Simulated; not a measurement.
# Ca7N2Tl3, a composed functional: a self-consistent calculation at fixed positions

Program: an electronic-structure code (development build), plane waves with its own PAW datasets. The cell is strained, with displaced atoms. It was generated, and needn't be a real material.

## Input

Lengths are in Å, energies in eV and positions fractional. Keys for the starting density, mixing and convergence are left out.

```yaml
crystal:
  lattice:
    - [5.014971, 0.01112, 0.025246]
    - [2.479389, -12.454922, 0.069776]
    - [-0.025143, 0.022529, -4.984575]
  atoms:
    - { symbol: Ca, position: [0.963595, 0.009744, 0.021089] }
    - { symbol: "N", position: [0.078662, 0.793722, 0.010699] }
    - { symbol: "N", position: [0.897654, 0.203769, 0.971943] }
    - { symbol: Ca, position: [0.377038, 0.195571, 0.026355] }
    - { symbol: Ca, position: [0.620906, 0.794619, 0.004807] }
    - { symbol: Ca, position: [0.229732, 0.597742, 0.996887] }
    - { symbol: Ca, position: [0.776599, 0.397521, 0.947318] }
    - { symbol: Tl, position: [0.301613, 0.411838, 0.530504] }
    - { symbol: Tl, position: [0.683285, 0.596167, 0.444247] }
    - { symbol: Tl, position: [0.478621, 0.021784, 0.470233] }
    - { symbol: Ca, position: [0.094645, 0.796436, 0.462732] }
    - { symbol: Ca, position: [0.95121, 0.187023, 0.523526] }
kpoints:
  mp_grid: { grid: [4, 2, 4], shift: [0.0, 0.0, 0.5] }
magnetization:
  spin_polarized: false
scf:
  occupations: { method: fermi_dirac, width: 0.0102 }
  lower_state_search: "off"
hamiltonian:
  pseudopotentials: { kind: paw }
  xc: { exchange: { pbe: 0.51, rpw86: 0.49 }, correlation: pbe }
basis:
  ecutwfc: 420
```

## Result

- Free energy: -48015.6746 eV per cell, -4001.3062 eV per atom (its zero depends on the PAW datasets)
- Energy extrapolated to zero smearing: -48015.6721 eV per cell
- Valence electrons: 119
- k-points at the start of the run: 16
- Spin: not polarised

Electrons near each atom are the smooth valence density's integral over a sphere (radii in Å: Ca 1.40, N 1.02, Tl 1.40). The spheres may overlap, only waves up to 11 Å⁻¹ are summed, and the values aren't ionic charges.

| Atom | Electrons |
|---|---|
| Ca 1 | 8.48 |
| N 2 | 4.71 |
| N 3 | 4.73 |
| Ca 4 | 8.52 |
| Ca 5 | 8.52 |
| Ca 6 | 8.48 |
| Ca 7 | 8.47 |
| Tl 8 | 11.32 |
| Tl 9 | 11.33 |
| Tl 10 | 11.38 |
| Ca 11 | 8.54 |
| Ca 12 | 8.59 |

Long-wave Fourier components of the smooth valence density, as its integral over the cell times exp(-iG·r), in electrons:

| h k l | d, Å | Re | Im |
|---|---|---|---|
| 0 1 0 | 12.460 | 0.62 | -1.45 |
| 0 2 0 | 6.230 | -1.53 | -6.64 |
| 0 0 1 | 4.984 | 2.38 | -3.49 |
| 1 0 0 | 4.920 | 2.69 | -1.49 |
| 1 1 0 | 4.912 | 4.64 | 0.23 |
| 0 1 -1 | 4.642 | -2.89 | 5.04 |
| 0 1 1 | 4.613 | 10.6 | -3.12 |
| 1 -1 0 | 4.302 | 5.42 | 0.96 |
| 1 2 0 | 4.285 | -8.80 | 1.98 |
| 0 3 0 | 4.153 | -7.10 | -8.05 |
| 0 2 -1 | 3.909 | -6.98 | 2.60 |
| 0 2 1 | 3.875 | -17.5 | 0.87 |
| 1 -2 0 | 3.543 | -12.7 | -1.36 |
| 1 3 0 | 3.527 | -12.9 | 3.52 |

This state isn't known to be the ground state.
